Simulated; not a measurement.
# SrCd2Mg2, BLYP with spin-orbit coupling: a self-consistent calculation at fixed positions

Program: an electronic-structure code (development build), plane waves with its own PAW datasets. The cell is a known structure type with other elements put in, at an estimated volume. It was generated, and needn't be a real material.

## Input

Lengths are in Å, energies in eV and positions fractional. Keys for the starting density, mixing and convergence are left out.

```yaml
crystal:
  lattice:
    - [2.23004, 3.862538, 0.0]
    - [-2.23004, 3.862538, 0.0]
    - [0.0, 0.0, 7.408524]
  atoms:
    - { symbol: Sr, position: [0.0, 0.0, 0.0] }
    - { symbol: Cd, position: [0.3333, 0.3334, 0.6308] }
    - { symbol: Cd, position: [0.6667, 0.6666, 0.3692] }
    - { symbol: Mg, position: [0.3333, 0.3334, 0.2508] }
    - { symbol: Mg, position: [0.6667, 0.6666, 0.7492] }
kpoints:
  mp_grid: { grid: [5, 5, 3], shift: [0.0, 0.0, 0.5] }
magnetization:
  noncollinear: true
  spin_orbit: true
scf:
  occupations: { method: fermi_dirac }
hamiltonian:
  pseudopotentials: { kind: paw_fr }
  xc: blyp
basis:
  ecutwfc: 420
```

## Result

- Free energy: -23955.7224 eV per cell, -4791.1445 eV per atom (its zero depends on the PAW datasets)
- Energy extrapolated to zero smearing: -23955.6768 eV per cell
- Valence electrons: 70
- k-points at the start of the run: 24
- Spin: spinor wavefunctions, with every site's spin moment under 0.01 μB

Electrons near each atom are the smooth valence density's integral over a sphere (radii in Å: Sr 1.40, Cd 1.40, Mg 1.40). The spheres may overlap, only waves up to 11 Å⁻¹ are summed, and the values aren't ionic charges.

| Atom | Electrons |
|---|---|
| Sr 1 | 8.12 |
| Cd 2 | 18.88 |
| Cd 3 | 18.88 |
| Mg 4 | 9.11 |
| Mg 5 | 9.11 |

Long-wave Fourier components of the smooth valence density, as its integral over the cell times exp(-iG·r), in electrons:

| h k l | d, Å | Re | Im |
|---|---|---|---|
| 0 0 1 | 7.409 | -16.9 | 0.00 |
| 0 1 0 | 3.862 | -17.5 | 0.00 |
| 1 0 0 | 3.862 | -17.5 | 0.00 |
| 1 1 0 | 3.862 | -17.5 | 0.00 |
| 0 0 2 | 3.704 | -12.0 | 0.00 |
| 0 1 1 | 3.425 | 20.8 | 0.00 |
| 0 1 -1 | 3.425 | 9.66 | 0.00 |
| 1 0 1 | 3.425 | 20.8 | 0.00 |
| 1 0 -1 | 3.425 | 9.65 | 0.00 |
| 1 1 1 | 3.425 | 9.65 | 0.00 |
| 1 1 -1 | 3.425 | 20.8 | 0.00 |
| 0 1 2 | 2.674 | -9.47 | 0.00 |
| 0 1 -2 | 2.674 | 32.8 | 0.00 |
| 1 0 2 | 2.674 | -9.48 | 0.00 |

This state isn't known to be the ground state.
